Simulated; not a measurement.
# TaCr, PBEsol with spin-orbit coupling: a self-consistent calculation at fixed positions

Program: an electronic-structure code (development build), plane waves with its own PAW datasets. The cell is a known structure type with other elements put in, at an estimated volume. It was generated, and needn't be a real material.

## Input

Lengths are in Å, energies in eV and positions fractional. Keys for the starting density, mixing and convergence are left out.

```yaml
crystal:
  lattice:
    - [2.9645495, 0.0, 0.0]
    - [0.0, 2.9645495, 0.0]
    - [0.0, 0.0, 3.3081228]
  atoms:
    - { symbol: Ta, position: [0.5, 0.5, 0.5] }
    - { symbol: Cr, position: [0.0, 0.0, 0.0], spin: 3, spin_axis: [0.0, 0.0, 1.0] }
kpoints:
  mp_grid: { grid: [6, 6, 5], shift: [0.5, 0.5, 0.5] }
magnetization:
  noncollinear: true
  spin_orbit: true
scf:
  occupations: { method: fermi_dirac, width: 0.0174 }
hamiltonian:
  pseudopotentials: { kind: paw_fr }
  xc: pbesol
basis:
  ecutwfc: 420
```

## Result

- Free energy: -13177.8437 eV per cell, -6588.9219 eV per atom (its zero depends on the PAW datasets)
- Energy extrapolated to zero smearing: -13177.8429 eV per cell
- Valence electrons: 27
- k-points at the start of the run: 18
- Spin: spinor wavefunctions, with every site's spin moment under 0.01 μB

Electrons near each atom are the smooth valence density's integral over a sphere (radii in Å: Ta 1.40, Cr 1.40). The spheres may overlap, only waves up to 11 Å⁻¹ are summed, and the values aren't ionic charges.

| Atom | Electrons |
|---|---|
| Ta 1 | 11.50 |
| Cr 2 | 13.85 |

Long-wave Fourier components of the smooth valence density, as its integral over the cell times exp(-iG·r), in electrons:

| h k l | d, Å | Re | Im |
|---|---|---|---|
| 0 0 1 | 3.308 | 2.69 | 0.00 |
| 0 1 0 | 2.965 | 2.84 | 0.00 |
| 1 0 0 | 2.965 | 2.84 | 0.00 |
| 0 1 1 | 2.208 | 11.4 | 0.00 |
| 0 1 -1 | 2.208 | 11.4 | 0.00 |
| 1 0 1 | 2.208 | 11.4 | 0.00 |
| 1 0 -1 | 2.208 | 11.4 | 0.00 |
| 1 1 0 | 2.096 | 10.6 | 0.00 |
| 1 -1 0 | 2.096 | 10.6 | 0.00 |
| 1 1 1 | 1.771 | 3.04 | 0.00 |
| 1 1 -1 | 1.771 | 3.04 | 0.00 |
| 1 -1 1 | 1.771 | 3.04 | 0.00 |
| 1 -1 -1 | 1.771 | 3.04 | 0.00 |
| 0 0 2 | 1.654 | 7.30 | 0.00 |

This state isn't known to be the ground state.
